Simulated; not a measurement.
# PdN6C2S2Sr4, PBEsol: a self-consistent calculation at fixed positions

Program: an electronic-structure code (development build), plane waves with its own PAW datasets. The cell is a stack of two films. It was generated, and needn't be a real material.

## Input

Lengths are in Å, energies in eV and positions fractional. Keys for the starting density, mixing and convergence are left out.

```yaml
crystal:
  lattice:
    - [3.874491, -0.064414, 0.025313]
    - [-2.038955, 6.065752, 0.063365]
    - [0.090377, 0.171898, 13.601598]
  atoms:
    - { symbol: Pd, position: [0.037312, 0.761273, 0.199891] }
    - { symbol: "N", position: [0.882255, 0.435594, 0.140615] }
    - { symbol: "N", position: [0.240264, 0.140029, 0.273295] }
    - { symbol: C, position: [0.779773, 0.211852, 0.104477] }
    - { symbol: C, position: [0.318628, 0.360111, 0.293781] }
    - { symbol: S, position: [0.605619, 0.949213, 0.077236] }
    - { symbol: S, position: [0.420005, 0.601922, 0.298855] }
    - { symbol: "N", position: [0.208214, 0.839893, 0.466571] }
    - { symbol: "N", position: [0.219076, 0.770418, 0.558919] }
    - { symbol: Sr, position: [0.505776, 0.484299, 0.466325] }
    - { symbol: Sr, position: [0.864463, 0.103069, 0.57709] }
    - { symbol: "N", position: [0.47129, 0.284591, 0.654344] }
    - { symbol: "N", position: [0.99711, 0.363039, 0.918588] }
    - { symbol: Sr, position: [0.382841, 0.131561, 0.854854] }
    - { symbol: Sr, position: [0.091255, 0.533603, 0.721807] }
kpoints:
  mp_grid: { grid: [5, 3, 2], shift: [0.0, 0.5, 0.5] }
magnetization:
  spin_polarized: false
scf:
  occupations: { method: fermi_dirac, width: 0.0474 }
  lower_state_search: "off"
hamiltonian:
  pseudopotentials: { kind: paw }
  xc: pbesol
basis:
  ecutwfc: 420
```

## Result

- Free energy: -25401.1580 eV per cell, -1693.4105 eV per atom (its zero depends on the PAW datasets)
- Energy extrapolated to zero smearing: -25401.0883 eV per cell
- Valence electrons: 108
- k-points at the start of the run: 15
- Spin: not polarised

Electrons near each atom are the smooth valence density's integral over a sphere (radii in Å: Pd 1.40, N 1.02, C 1.06, S 1.32, Sr 1.40). The spheres may overlap, only waves up to 11 Å⁻¹ are summed, and the values aren't ionic charges.

| Atom | Electrons |
|---|---|
| Pd 1 | 17.10 |
| N 2 | 4.71 |
| N 3 | 4.77 |
| C 4 | 3.97 |
| C 5 | 4.62 |
| S 6 | 5.57 |
| S 7 | 6.22 |
| N 8 | 4.97 |
| N 9 | 5.05 |
| Sr 10 | 8.24 |
| Sr 11 | 8.18 |
| N 12 | 4.63 |
| N 13 | 4.37 |
| Sr 14 | 8.08 |
| Sr 15 | 8.11 |

Long-wave Fourier components of the smooth valence density, as its integral over the cell times exp(-iG·r), in electrons:

| h k l | d, Å | Re | Im |
|---|---|---|---|
| 0 0 1 | 13.597 | -8.09 | -13.2 |
| 0 0 2 | 6.799 | -11.2 | -15.8 |
| 0 1 0 | 6.029 | -5.96 | -0.59 |
| 0 1 1 | 5.565 | 23.6 | -3.71 |
| 0 1 -1 | 5.460 | -13.7 | -5.25 |
| 0 1 2 | 4.569 | 15.7 | -9.40 |
| 0 0 3 | 4.532 | -18.1 | 14.6 |
| 0 1 -2 | 4.455 | -0.91 | -0.69 |
| 1 -1 0 | 3.724 | -9.45 | -12.6 |
| 0 1 3 | 3.668 | -3.72 | -3.83 |
| 1 0 0 | 3.651 | 9.79 | -14.3 |
| 1 -1 1 | 3.597 | -19.0 | -8.52 |
| 1 -1 -1 | 3.587 | -1.39 | 4.98 |
| 0 1 -3 | 3.579 | -6.31 | -20.4 |

This state isn't known to be the ground state.
